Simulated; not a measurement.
# Si2Ag2Sr, HSE06 with spin-orbit coupling: a self-consistent calculation at fixed positions

Program: an electronic-structure code (development build), plane waves with its own PAW datasets. The cell is strained, with displaced atoms. It was generated, and needn't be a real material.

## Input

Lengths are in Å, energies in eV and positions fractional. Keys for the starting density, mixing and convergence are left out.

```yaml
crystal:
  lattice:
    - [-0.006924, 4.379827, -0.005396]
    - [4.379126, -0.006924, -0.002655]
    - [2.189277, 2.192906, -5.249178]
  atoms:
    - { symbol: Si, position: [0.379282, 0.372385, 0.22779] }
    - { symbol: Si, position: [0.595823, 0.640168, 0.787832] }
    - { symbol: Ag, position: [0.752369, 0.258261, 0.526164] }
    - { symbol: Ag, position: [0.264728, 0.741102, 0.45742] }
    - { symbol: Sr, position: [0.978668, 0.014234, 0.980648] }
kpoints:
  mp_grid: { grid: [3, 3, 2], shift: [0, 0, 0] }
magnetization:
  noncollinear: true
  spin_orbit: true
scf:
  occupations: { method: gaussian, width: 0.0111 }
hamiltonian:
  pseudopotentials: { kind: paw_fr }
  xc: hse06
basis:
  ecutwfc: 420
```

## Result

The hybrid ran on the mesh above. Its free energy and density were then corrected to a 5×5×4 mesh, by adding the change that a PBE run showed between the two meshes.

- Free energy: -20005.2586 eV per cell, -4001.0517 eV per atom (its zero depends on the PAW datasets)
- Valence electrons: 56
- k-points at the start of the run: 10
- Spin: spinor wavefunctions, with every site's spin moment under 0.01 μB

Electrons near each atom are the smooth valence density's integral over a sphere (radii in Å: Si 1.40, Ag 1.40, Sr 1.40). The spheres may overlap, only waves up to 11 Å⁻¹ are summed, and the values aren't ionic charges.

| Atom | Electrons |
|---|---|
| Si 1 | 3.45 |
| Si 2 | 3.36 |
| Ag 3 | 18.22 |
| Ag 4 | 18.23 |
| Sr 5 | 8.07 |

Long-wave Fourier components of the smooth valence density, as its integral over the cell times exp(-iG·r), in electrons:

| h k l | d, Å | Re | Im |
|---|---|---|---|
| 0 0 1 | 5.245 | -23.7 | -0.80 |
| 1 0 1 | 4.045 | -2.39 | 1.49 |
| 0 1 1 | 4.043 | 10.8 | 0.94 |
| 0 1 0 | 4.039 | 1.87 | -0.45 |
| 1 0 0 | 4.038 | 1.84 | 0.66 |
| 1 -1 0 | 3.102 | -18.8 | 2.78 |
| 1 1 1 | 3.092 | -18.2 | 0.76 |
| 1 0 2 | 2.736 | 13.5 | 1.94 |
| 0 1 2 | 2.734 | -6.44 | -0.60 |
| 0 1 -1 | 2.731 | 1.06 | -0.67 |
| 1 0 -1 | 2.729 | 10.6 | -0.50 |
| 1 -1 1 | 2.671 | 26.6 | 1.23 |
| 1 -1 -1 | 2.669 | 26.2 | -1.88 |
| 1 1 2 | 2.667 | 24.9 | 2.15 |

This state isn't known to be the ground state.
